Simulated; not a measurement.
# Sn2Er2Pt4, PBE: a self-consistent calculation at fixed positions

Program: an electronic-structure code (development build), plane waves with its own PAW datasets. The cell matches entry 1524782 of the Crystallography Open Database, at 0.973 times its volume per atom.

## Input

Lengths are in Å, energies in eV and positions fractional. Keys for the starting density, mixing and convergence are left out.

```yaml
crystal:
  lattice:
    - [4.45742684, 0.0, 0.0]
    - [-2.22871342, 3.86024263, 0.0]
    - [0.0, 0.0, 8.85836783]
  atoms:
    - { symbol: Sn, position: [0.0, 0.0, 0.0], spin: 0.0 }
    - { symbol: Sn, position: [0.0, 0.0, 0.5], spin: 0.0 }
    - { symbol: Er, position: [0.3333, 0.6667, 0.25], spin: 3.0 }
    - { symbol: Er, position: [0.6666, 0.3333, 0.75], spin: 3.0 }
    - { symbol: Pt, position: [0.3333, 0.6667, 0.59], spin: 0.0 }
    - { symbol: Pt, position: [0.6666, 0.3333, 0.09], spin: 0.0 }
    - { symbol: Pt, position: [0.3333, 0.6667, 0.91], spin: 0.0 }
    - { symbol: Pt, position: [0.6667, 0.3334, 0.41], spin: 0.0 }
kpoints:
  mp_grid: { grid: [5, 5, 2], shift: [0.0, 0.0, 0.5] }
magnetization:
  spin_polarized: true
scf:
  occupations: { method: gaussian, width: 0.0521 }
hamiltonian:
  pseudopotentials: { kind: paw }
  xc: pbe
basis:
  ecutwfc: 420
```

## Result

- Free energy: -86321.8577 eV per cell, -10790.2322 eV per atom (its zero depends on the PAW datasets)
- Energy extrapolated to zero smearing: -86321.8519 eV per cell
- Valence electrons: 144
- k-points at the start of the run: 25
- Spin: collinear
- Total spin moment of the cell: about 5.8 μB

Electrons near each atom are the smooth valence density's integral over a sphere (radii in Å: Sn 1.40, Er 1.40, Pt 1.40). The spheres may overlap, only waves up to 11 Å⁻¹ are summed, and the values aren't ionic charges. The spin moments are the program's own, from other spheres that don't overlap.

| Atom | Electrons | Spin moment, μB |
|---|---|---|
| Sn 1 | 12.51 | 0.01 |
| Sn 2 | 12.51 | 0.01 |
| Er 3 | 20.01 | 2.74 |
| Er 4 | 20.01 | 2.74 |
| Pt 5 | 17.15 | 0.02 |
| Pt 6 | 17.15 | 0.02 |
| Pt 7 | 17.15 | 0.02 |
| Pt 8 | 17.15 | 0.02 |

Long-wave Fourier components of the smooth valence density, as its integral over the cell times exp(-iG·r), in electrons:

| h k l | d, Å | Re | Im |
|---|---|---|---|
| 0 0 2 | 4.429 | 9.88 | 0.00 |
| 1 0 0 | 3.860 | -23.4 | -0.01 |
| 1 -1 0 | 3.860 | -23.4 | -0.01 |
| 0 1 0 | 3.860 | -23.4 | 0.00 |
| 1 0 1 | 3.539 | -4.46 | -0.01 |
| 1 0 -1 | 3.539 | 4.45 | 0.00 |
| 1 -1 1 | 3.539 | 4.46 | 0.00 |
| 1 -1 -1 | 3.539 | -4.46 | 0.00 |
| 0 1 1 | 3.539 | 4.46 | 0.00 |
| 0 1 -1 | 3.539 | -4.45 | -0.01 |
| 1 0 2 | 2.910 | 21.0 | 0.01 |
| 1 0 -2 | 2.910 | 21.0 | 0.00 |
| 1 -1 2 | 2.910 | 21.0 | 0.00 |
| 1 -1 -2 | 2.910 | 21.0 | 0.00 |

This state isn't known to be the ground state. An open f shell has many self-consistent states, and a run often ends in a higher one.
